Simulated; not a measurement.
# BiRb2SrF6, PBE: a self-consistent calculation at fixed positions

Program: an electronic-structure code (development build), plane waves with its own PAW datasets. The cell is a slab in vacuum. It was generated, and needn't be a real material.

## Input

Lengths are in Å, energies in eV and positions fractional. Keys for the starting density, mixing and convergence are left out.

```yaml
crystal:
  lattice:
    - [6.461367, 0.0, 0.0]
    - [3.218898, -5.589004, 0.0]
    - [0.0, 0.0, 18.25286247]
  atoms:
    - { symbol: Bi, position: [0.132331, 0.128386, 0.48734017] }
    - { symbol: Rb, position: [0.430022, 0.467551, 0.54675224] }
    - { symbol: Rb, position: [0.802795, 0.779256, 0.39444227] }
    - { symbol: Sr, position: [0.826198, 0.75447, 0.60555773] }
    - { symbol: F, position: [0.273733, 0.317959, 0.40459956] }
    - { symbol: F, position: [0.437151, 0.950252, 0.53472137] }
    - { symbol: F, position: [0.918988, 0.994023, 0.53823805] }
    - { symbol: F, position: [0.792745, 0.315959, 0.41003608] }
    - { symbol: F, position: [0.961065, 0.470433, 0.52845761] }
    - { symbol: F, position: [0.338781, 0.774997, 0.40445322] }
kpoints:
  mp_grid: { grid: [3, 3, 1], shift: [0.5, 0.0, 0.0] }
magnetization:
  spin_polarized: false
scf:
  occupations: { method: fermi_dirac }
hamiltonian:
  pseudopotentials: { kind: paw }
  xc: pbe
basis:
  ecutwfc: 420
```

## Result

- Free energy: -27330.4426 eV per cell, -2733.0443 eV per atom (its zero depends on the PAW datasets)
- Energy extrapolated to zero smearing: -27330.4126 eV per cell
- Valence electrons: 85
- k-points at the start of the run: 5
- Spin: not polarised

Electrons near each atom are the smooth valence density's integral over a sphere (radii in Å: Bi 1.40, Rb 1.40, Sr 1.40, F 0.96). The spheres may overlap, only waves up to 11 Å⁻¹ are summed, and the values aren't ionic charges.

| Atom | Electrons |
|---|---|
| Bi 1 | 12.97 |
| Rb 2 | 7.44 |
| Rb 3 | 7.43 |
| Sr 4 | 8.14 |
| F 5 | 6.62 |
| F 6 | 6.81 |
| F 7 | 6.74 |
| F 8 | 6.63 |
| F 9 | 6.80 |
| F 10 | 6.61 |

Long-wave Fourier components of the smooth valence density, as its integral over the cell times exp(-iG·r), in electrons:

| h k l | d, Å | Re | Im |
|---|---|---|---|
| 0 0 1 | 18.253 | -75.3 | -5.52 |
| 0 0 2 | 9.126 | 50.8 | 8.01 |
| 0 0 3 | 6.084 | -22.4 | -5.10 |
| 1 0 0 | 5.599 | 10.7 | -2.32 |
| 0 1 0 | 5.589 | 4.88 | -0.47 |
| 1 1 0 | 5.589 | -8.31 | -9.42 |
| 1 0 1 | 5.353 | -14.0 | 4.92 |
| 1 0 -1 | 5.353 | -6.14 | 2.49 |
| 0 1 1 | 5.344 | -9.31 | 3.55 |
| 0 1 -1 | 5.344 | -1.31 | 1.41 |
| 1 1 1 | 5.344 | 2.22 | 8.01 |
| 1 1 -1 | 5.344 | 10.9 | 12.1 |
| 1 0 2 | 4.772 | 14.9 | -8.53 |
| 1 0 -2 | 4.772 | 2.13 | -5.18 |

This state isn't known to be the ground state.
